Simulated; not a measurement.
# Eu2Y2P2Se8, a composed functional: a self-consistent calculation at fixed positions

Program: an electronic-structure code (development build), plane waves with its own PAW datasets. The cell is a known structure type with other elements put in, at an estimated volume. It was generated, and needn't be a real material.

## Input

Lengths are in Å, energies in eV and positions fractional. Keys for the starting density, mixing and convergence are left out.

```yaml
crystal:
  lattice:
    - [-10.993121, 0.0, 0.0]
    - [0.0, -5.421498, 3.3796]
    - [0.0, 5.421498, 3.3796]
  atoms:
    - { symbol: Eu, position: [0.5, 0.608, 0.608] }
    - { symbol: Eu, position: [0.0, 0.608, 0.608] }
    - { symbol: "Y", position: [0.5, 0.1139, 0.1139] }
    - { symbol: "Y", position: [0.0, 0.1139, 0.1139] }
    - { symbol: P, position: [0.25, 0.4124, 0.8548] }
    - { symbol: P, position: [0.75, 0.8548, 0.4124] }
    - { symbol: Se, position: [0.75, 0.9205, 0.7949] }
    - { symbol: Se, position: [0.25, 0.7949, 0.9205] }
    - { symbol: Se, position: [0.25, 0.4136, 0.2176] }
    - { symbol: Se, position: [0.75, 0.2176, 0.4136] }
    - { symbol: Se, position: [0.5797, 0.6631, 0.2139] }
    - { symbol: Se, position: [0.4203, 0.2139, 0.6631] }
    - { symbol: Se, position: [0.9203, 0.6631, 0.2139] }
    - { symbol: Se, position: [0.0797, 0.2139, 0.6631] }
kpoints:
  mp_grid: { grid: [2, 3, 3], shift: [0.5, 0.0, 0.0] }
magnetization:
  spin_polarized: false
scf:
  occupations: { method: fermi_dirac }
  lower_state_search: "off"
hamiltonian:
  pseudopotentials: { kind: paw }
  xc:
    exchange: { pbe: { weight: 1.0, kappa: 0.585, mu: 0.1532 } }
    correlation: pbe
basis:
  ecutwfc: 420
```

## Result

- Free energy: -69915.0084 eV per cell, -4993.9292 eV per atom (its zero depends on the PAW datasets)
- Energy extrapolated to zero smearing: -69914.0566 eV per cell
- Valence electrons: 194
- k-points at the start of the run: 4
- Spin: not polarised

Electrons near each atom are the smooth valence density's integral over a sphere (radii in Å: Eu 1.40, Y 1.40, P 1.39, Se 1.40). The spheres may overlap, only waves up to 11 Å⁻¹ are summed, and the values aren't ionic charges.

| Atom | Electrons |
|---|---|
| Eu 1 | 14.78 |
| Eu 2 | 14.78 |
| Y 3 | 8.70 |
| Y 4 | 8.70 |
| P 5 | 4.75 |
| P 6 | 4.75 |
| Se 7 | 15.00 |
| Se 8 | 15.00 |
| Se 9 | 14.97 |
| Se 10 | 14.97 |
| Se 11 | 15.05 |
| Se 12 | 15.05 |
| Se 13 | 15.05 |
| Se 14 | 15.05 |

Long-wave Fourier components of the smooth valence density, as its integral over the cell times exp(-iG·r), in electrons:

| h k l | d, Å | Re | Im |
|---|---|---|---|
| 0 0 1 | 5.736 | -11.2 | 3.20 |
| 0 1 0 | 5.736 | -11.2 | 3.20 |
| 2 0 0 | 5.497 | 11.1 | 0.00 |
| 0 1 -1 | 5.421 | 13.2 | 0.00 |
| 1 0 1 | 5.085 | 15.6 | -17.8 |
| 1 0 -1 | 5.085 | -15.6 | -17.8 |
| 1 1 0 | 5.085 | -15.6 | 17.8 |
| 1 -1 0 | 5.085 | 15.6 | 17.8 |
| 1 1 -1 | 4.862 | 4.12 | 0.00 |
| 1 -1 1 | 4.862 | -4.12 | 0.00 |
| 2 0 1 | 3.969 | -18.1 | 4.37 |
| 2 0 -1 | 3.969 | -18.1 | -4.37 |
| 2 1 0 | 3.969 | -18.1 | 4.37 |
| 2 -1 0 | 3.969 | -18.1 | -4.37 |

This state isn't known to be the ground state.
